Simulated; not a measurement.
# NaBr6YCs2, PBE: a self-consistent calculation at fixed positions

Program: an electronic-structure code (development build), plane waves with its own PAW datasets. The cell is a crystal's, with a point defect. It was generated, and needn't be a real material.

## Input

Lengths are in Å, energies in eV and positions fractional. Keys for the starting density, mixing and convergence are left out.

```yaml
crystal:
  lattice:
    - [-0.014924, 5.492561, 5.442834]
    - [5.436209, 0.010745, 5.417165]
    - [5.446358, 5.47704, 0.000596]
  atoms:
    - { symbol: Na, position: [0.491432, 0.503295, 0.505683] }
    - { symbol: Br, position: [0.747898, 0.244243, 0.249422] }
    - { symbol: Br, position: [0.246944, 0.75348, 0.240246] }
    - { symbol: Br, position: [0.249244, 0.74919, 0.755197] }
    - { symbol: Br, position: [0.75513, 0.247712, 0.752647] }
    - { symbol: Br, position: [0.234925, 0.246411, 0.760409] }
    - { symbol: "Y", position: [0.752867, 0.768274, 0.242802] }
    - { symbol: Br, position: [0.993285, 0.99718, 0.006117] }
    - { symbol: Cs, position: [0.258332, 0.247154, 0.250195] }
    - { symbol: Cs, position: [0.754856, 0.748639, 0.745602] }
kpoints:
  mp_grid: { grid: [3, 3, 3], shift: [0.0, 0.0, 0.0] }
magnetization:
  spin_polarized: false
scf:
  occupations: { method: fermi_dirac }
  lower_state_search: "off"
hamiltonian:
  pseudopotentials: { kind: paw }
  xc: pbe
basis:
  ecutwfc: 420
```

## Result

- Free energy: -33381.8918 eV per cell, -3338.1892 eV per atom (its zero depends on the PAW datasets)
- Energy extrapolated to zero smearing: -33381.8035 eV per cell
- Valence electrons: 80
- k-points at the start of the run: 14
- Spin: not polarised

Electrons near each atom are the smooth valence density's integral over a sphere (radii in Å: Na 1.40, Br 1.40, Y 1.40, Cs 1.40). The spheres may overlap, only waves up to 11 Å⁻¹ are summed, and the values aren't ionic charges.

| Atom | Electrons |
|---|---|
| Na 1 | 8.47 |
| Br 2 | 6.07 |
| Br 3 | 6.07 |
| Br 4 | 6.08 |
| Br 5 | 6.07 |
| Br 6 | 6.14 |
| Y 7 | 8.83 |
| Br 8 | 6.25 |
| Cs 9 | 6.68 |
| Cs 10 | 6.68 |

Long-wave Fourier components of the smooth valence density, as its integral over the cell times exp(-iG·r), in electrons:

| h k l | d, Å | Re | Im |
|---|---|---|---|
| 1 0 0 | 6.318 | -1.70 | 2.54 |
| 1 1 1 | 6.295 | -0.19 | 2.86 |
| 0 0 1 | 6.294 | -1.28 | -2.63 |
| 0 1 0 | 6.278 | -0.94 | 2.94 |
| 1 0 1 | 5.479 | 14.7 | 0.67 |
| 0 1 1 | 5.449 | 14.6 | -1.56 |
| 1 1 0 | 5.430 | 9.37 | 1.70 |
| 2 1 1 | 3.866 | 9.45 | 0.55 |
| 1 -1 0 | 3.865 | 14.4 | 1.23 |
| 1 1 2 | 3.862 | 14.5 | -1.00 |
| 1 0 -1 | 3.855 | 9.37 | -0.02 |
| 0 1 -1 | 3.848 | 9.46 | 1.71 |
| 1 2 1 | 3.837 | 9.47 | 0.95 |
| 2 0 1 | 3.306 | -3.67 | 2.18 |

This state isn't known to be the ground state.
